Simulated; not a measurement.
# Cd2Te2, a composed functional: a self-consistent calculation at fixed positions

Program: an electronic-structure code (development build), plane waves with its own PAW datasets. The cell is disordered. It was generated, and needn't be a real material.

## Input

Lengths are in Å, energies in eV and positions fractional. Keys for the starting density, mixing and convergence are left out.

```yaml
crystal:
  lattice:
    - [5.440503, 0.505603, -0.385566]
    - [0.132423, 4.866008, -0.139364]
    - [0.013584, 0.127739, 5.388768]
  atoms:
    - { symbol: Cd, position: [0.97602, 0.325264, 0.79266] }
    - { symbol: Cd, position: [0.520841, 0.943507, 0.947342] }
    - { symbol: Te, position: [0.045567, 0.905596, 0.303102] }
    - { symbol: Te, position: [0.450792, 0.361715, 0.437825] }
kpoints:
  mp_grid: { grid: [4, 4, 4], shift: [0.0, 0.5, 0.5] }
magnetization:
  spin_polarized: false
scf:
  occupations: { method: fermi_dirac }
  lower_state_search: "off"
hamiltonian:
  pseudopotentials: { kind: paw }
  xc: { exchange: { pbe: 0.79, b88: 0.21 }, correlation: vwn5 }
basis:
  ecutwfc: 420
```

## Result

- Free energy: -30715.7082 eV per cell, -7678.9270 eV per atom (its zero depends on the PAW datasets)
- Energy extrapolated to zero smearing: -30715.6569 eV per cell
- Valence electrons: 72
- k-points at the start of the run: 32
- Spin: not polarised

Electrons near each atom are the smooth valence density's integral over a sphere (radii in Å: Cd 1.40, Te 1.40). The spheres may overlap, only waves up to 11 Å⁻¹ are summed, and the values aren't ionic charges.

| Atom | Electrons |
|---|---|
| Cd 1 | 18.56 |
| Cd 2 | 18.56 |
| Te 3 | 13.96 |
| Te 4 | 13.96 |

Long-wave Fourier components of the smooth valence density, as its integral over the cell times exp(-iG·r), in electrons:

| h k l | d, Å | Re | Im |
|---|---|---|---|
| 1 0 0 | 5.425 | 0.04 | -2.88 |
| 0 0 1 | 5.379 | 4.43 | 4.81 |
| 0 1 0 | 4.834 | 10.4 | -11.7 |
| 1 0 -1 | 3.951 | 3.28 | 3.24 |
| 1 1 0 | 3.848 | -4.87 | -4.24 |
| 1 0 1 | 3.700 | -11.0 | 10.1 |
| 0 1 1 | 3.601 | 28.8 | -0.78 |
| 0 1 -1 | 3.590 | 1.26 | 14.9 |
| 1 -1 0 | 3.410 | -5.87 | 5.03 |
| 1 1 -1 | 3.197 | -40.8 | 3.17 |
| 1 1 1 | 3.067 | -0.54 | -33.9 |
| 1 -1 -1 | 2.938 | -1.32 | 35.3 |
| 1 -1 1 | 2.825 | -42.0 | -4.12 |
| 2 0 0 | 2.713 | 38.2 | 0.80 |

This state isn't known to be the ground state.
